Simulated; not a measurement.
# Sr2Cl4O8, r2SCAN: a self-consistent calculation at fixed positions

Program: an electronic-structure code (development build), plane waves with its own PAW datasets. The cell matches entry 2207380 of the Crystallography Open Database, at 0.992 times its volume per atom.

## Input

Lengths are in Å, energies in eV and positions fractional. Keys for the starting density, mixing and convergence are left out.

```yaml
crystal:
  lattice:
    - [5.964042, 0.0, 0.0]
    - [2.982021, -6.359042, 0.0]
    - [0.0, 0.0, -5.962846]
  atoms:
    - { symbol: Sr, position: [0.25, 0.5, 0.75] }
    - { symbol: Sr, position: [0.75, 0.5, 0.25] }
    - { symbol: Cl, position: [0.5746, 0.8508, 0.75] }
    - { symbol: Cl, position: [0.9254, 0.1492, 0.75] }
    - { symbol: Cl, position: [0.4254, 0.1492, 0.25] }
    - { symbol: Cl, position: [0.0746, 0.8508, 0.25] }
    - { symbol: O, position: [0.489, 0.7106, 0.8995] }
    - { symbol: O, position: [0.011, 0.2894, 0.8995] }
    - { symbol: O, position: [0.6996, 0.2894, 0.6005] }
    - { symbol: O, position: [0.8004, 0.7106, 0.6005] }
    - { symbol: O, position: [0.511, 0.2894, 0.1005] }
    - { symbol: O, position: [0.989, 0.7106, 0.1005] }
    - { symbol: O, position: [0.3004, 0.7106, 0.3995] }
    - { symbol: O, position: [0.1996, 0.2894, 0.3995] }
kpoints:
  mp_grid: { grid: [4, 3, 3], shift: [0.0, 0.5, 0.5] }
magnetization:
  spin_polarized: false
scf:
  occupations: { method: fermi_dirac, width: 0.0203 }
  lower_state_search: "off"
hamiltonian:
  pseudopotentials: { kind: paw }
  xc: r2scan
basis:
  ecutwfc: 500
```

## Result

- Free energy: -15985.2931 eV per cell, -1141.8067 eV per atom (its zero depends on the PAW datasets)
- Energy extrapolated to zero smearing: -15985.2931 eV per cell
- Valence electrons: 96
- k-points at the start of the run: 14
- Spin: not polarised

Electrons near each atom are the smooth valence density's integral over a sphere (radii in Å: Sr 1.40, Cl 1.28, O 0.95). The spheres may overlap, only waves up to 11 Å⁻¹ are summed, and the values aren't ionic charges.

| Atom | Electrons |
|---|---|
| Sr 1 | 8.00 |
| Sr 2 | 8.00 |
| Cl 3 | 7.39 |
| Cl 4 | 7.39 |
| Cl 5 | 7.39 |
| Cl 6 | 7.39 |
| O 7 | 5.81 |
| O 8 | 5.81 |
| O 9 | 5.81 |
| O 10 | 5.81 |
| O 11 | 5.81 |
| O 12 | 5.81 |
| O 13 | 5.81 |
| O 14 | 5.81 |

Long-wave Fourier components of the smooth valence density, as its integral over the cell times exp(-iG·r), in electrons:

| h k l | d, Å | Re | Im |
|---|---|---|---|
| 0 1 0 | 6.359 | -13.3 | 0.00 |
| 1 0 1 | 4.003 | -6.32 | 0.00 |
| 1 0 -1 | 4.003 | 6.32 | 0.00 |
| 1 1 1 | 4.003 | 6.32 | 0.00 |
| 1 1 -1 | 4.003 | -6.32 | 0.00 |
| 0 2 0 | 3.179 | -26.3 | 0.00 |
| 1 2 1 | 2.990 | 26.6 | 0.00 |
| 1 2 -1 | 2.990 | -26.6 | 0.00 |
| 1 -1 1 | 2.990 | -26.6 | 0.00 |
| 1 -1 -1 | 2.990 | 26.6 | 0.00 |
| 2 1 0 | 2.982 | 8.51 | 0.00 |
| 0 0 2 | 2.981 | -11.1 | 0.00 |
| 2 0 0 | 2.700 | 1.38 | 0.00 |
| 2 2 0 | 2.700 | 1.38 | 0.00 |

This state isn't known to be the ground state.
